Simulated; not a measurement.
# Os2Br6, r2SCAN +U with spin-orbit coupling: a self-consistent calculation at fixed positions

Program: an electronic-structure code (development build), plane waves with its own PAW datasets. The cell is a known structure type with other elements put in, then strained and with its atoms displaced. It was generated, and needn't be a real material.

## Input

Lengths are in Å, energies in eV and positions fractional. Keys for the starting density, mixing and convergence are left out.

```yaml
crystal:
  lattice:
    - [3.900766, 6.93091, 0.113017]
    - [-3.84546, 6.898979, 0.035343]
    - [0.042992, 0.04741, 4.341174]
  atoms:
    - { symbol: Os, position: [0.333057, 0.337852, 0.274584], spin: 2, spin_axis: [0.0099, 0.01092, 0.99989] }
    - { symbol: Os, position: [0.678277, 0.647856, 0.730534], spin: -2, spin_axis: [0.0099, 0.01092, 0.99989] }
    - { symbol: Br, position: [0.396442, 0.906365, 0.235474] }
    - { symbol: Br, position: [0.084495, 0.286169, 0.72376] }
    - { symbol: Br, position: [0.702962, 0.355794, 0.251337] }
    - { symbol: Br, position: [0.625085, 0.064074, 0.796158] }
    - { symbol: Br, position: [0.925513, 0.690471, 0.236143] }
    - { symbol: Br, position: [0.293336, 0.623081, 0.760119] }
kpoints:
  mp_grid: { grid: [3, 3, 4], shift: [0.0, 0.0, 0.0] }
magnetization:
  noncollinear: true
  spin_orbit: true
scf:
  occupations: { method: fermi_dirac }
hamiltonian:
  pseudopotentials: { kind: paw_fr }
  xc: r2scan
  hubbard:
    projectors: all-electron-ortho-atomic
    sites: [{ species: Os, l: d, u: 1.32, j: 0.82 }]
basis:
  ecutwfc: 500
```

## Result

- Free energy: -39476.2606 eV per cell, -4934.5326 eV per atom (its zero depends on the PAW datasets)
- Energy extrapolated to zero smearing: -39476.2537 eV per cell
- Valence electrons: 74
- k-points at the start of the run: 36
- Spin: spinor wavefunctions
- Total spin moment of the cell: about (0.0, 0.0, 0.0) μB

Electrons near each atom are the smooth valence density's integral over a sphere (radii in Å: Os 1.40, Br 1.40). The spheres may overlap, only waves up to 11 Å⁻¹ are summed, and the values aren't ionic charges. The spin moments are the program's own, under a smooth weight round each atom that overlaps its neighbours', so an atom can show some of a neighbour's spin and they needn't add up to the total.

| Atom | Electrons | Spin moment (x, y, z), μB |
|---|---|---|
| Os 1 | 13.87 | 0.02, 0.03, 2.75 |
| Os 2 | 13.86 | -0.02, -0.03, -2.76 |
| Br 3 | 5.98 | 0.00, 0.00, -0.08 |
| Br 4 | 5.99 | 0.00, 0.00, 0.04 |
| Br 5 | 5.97 | 0.00, 0.00, -0.06 |
| Br 6 | 5.98 | 0.00, 0.00, 0.06 |
| Br 7 | 5.98 | 0.00, 0.00, -0.05 |
| Br 8 | 5.97 | 0.00, 0.00, 0.09 |

Eigenvalues of the Hubbard occupation matrices (spin and orbital together):

- Os 1 5d: 0.16 0.22 0.24 0.30 0.32 0.99 0.99 0.99 0.99 0.99
- Os 2 5d: 0.18 0.20 0.24 0.30 0.31 0.99 0.99 0.99 0.99 0.99

Long-wave Fourier components of the smooth valence density, as its integral over the cell times exp(-iG·r), in electrons:

| h k l | d, Å | Re | Im |
|---|---|---|---|
| 1 1 0 | 6.914 | -15.0 | 0.25 |
| 1 0 0 | 6.780 | -14.8 | 0.70 |
| 0 1 0 | 6.735 | -16.5 | -0.52 |
| 0 0 1 | 4.340 | -1.64 | -0.17 |
| 2 1 0 | 3.974 | 12.5 | -0.43 |
| 1 2 0 | 3.947 | 11.8 | -0.21 |
| 1 -1 0 | 3.873 | 11.1 | -0.38 |
| 1 1 1 | 3.712 | 14.6 | 1.23 |
| 1 0 1 | 3.702 | -12.4 | 2.05 |
| 0 1 -1 | 3.659 | 14.8 | 1.66 |
| 1 1 -1 | 3.640 | -12.1 | 1.21 |
| 0 1 1 | 3.637 | -9.22 | 0.81 |
| 1 0 -1 | 3.610 | 12.2 | 0.00 |
| 2 2 0 | 3.457 | -11.9 | 0.24 |

This state isn't known to be the ground state.
